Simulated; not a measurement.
# Se2ErRb, r2SCAN: a self-consistent calculation at fixed positions

Program: an electronic-structure code (development build), plane waves with its own PAW datasets. The cell matches entry 4318777 of the Crystallography Open Database, at 0.978 times its volume per atom.

## Input

Lengths are in Å, energies in eV and positions fractional. Keys for the starting density, mixing and convergence are left out.

```yaml
crystal:
  lattice:
    - [4.123071, 0.0, 0.0]
    - [-2.061536, 3.570688, 0.0]
    - [0.0, -2.380456, 7.79997]
  atoms:
    - { symbol: Se, position: [0.2322, 0.4644, 0.6966] }
    - { symbol: Se, position: [0.7678, 0.5356, 0.3034] }
    - { symbol: Er, position: [0.5, 0.0, 0.5] }
    - { symbol: Rb, position: [0.0, 0.0, 0.0] }
kpoints:
  mp_grid: { grid: [5, 5, 3], shift: [0.0, 0.0, 0.0] }
magnetization:
  spin_polarized: false
scf:
  occupations: { method: fermi_dirac, width: 0.05 }
  lower_state_search: standard
hamiltonian:
  pseudopotentials: { kind: paw }
  xc: r2scan
basis:
  ecutwfc: 500
```

## Result

- Free energy: -26338.0690 eV per cell, -6584.5173 eV per atom (its zero depends on the PAW datasets)
- Energy extrapolated to zero smearing: -26337.9951 eV per cell
- Valence electrons: 63
- k-points at the start of the run: 24
- Spin: not polarised

Electrons near each atom are the smooth valence density's integral over a sphere (radii in Å: Se 1.40, Er 1.40, Rb 1.40). The spheres may overlap, only waves up to 11 Å⁻¹ are summed, and the values aren't ionic charges.

| Atom | Electrons |
|---|---|
| Se 1 | 15.15 |
| Se 2 | 15.15 |
| Er 3 | 19.90 |
| Rb 4 | 7.50 |

Long-wave Fourier components of the smooth valence density, as its integral over the cell times exp(-iG·r), in electrons:

| h k l | d, Å | Re | Im |
|---|---|---|---|
| 0 0 1 | 7.800 | -22.5 | 0.00 |
| 0 0 2 | 3.900 | 2.20 | 0.00 |
| 0 1 -1 | 3.530 | -8.13 | 0.00 |
| 1 0 0 | 3.530 | -8.14 | 0.00 |
| 1 -1 0 | 3.530 | -8.14 | 0.00 |
| 0 1 0 | 3.415 | -2.65 | 0.00 |
| 1 0 -1 | 3.415 | -2.67 | 0.00 |
| 1 -1 1 | 3.415 | -2.67 | 0.00 |
| 0 1 -2 | 3.048 | 38.9 | 0.00 |
| 1 0 1 | 3.048 | 38.9 | 0.00 |
| 1 -1 -1 | 3.048 | 38.9 | 0.00 |
| 0 1 1 | 2.839 | 1.08 | 0.00 |
| 1 0 -2 | 2.839 | 1.09 | 0.00 |
| 1 -1 2 | 2.839 | 1.09 | 0.00 |

This state isn't known to be the ground state.
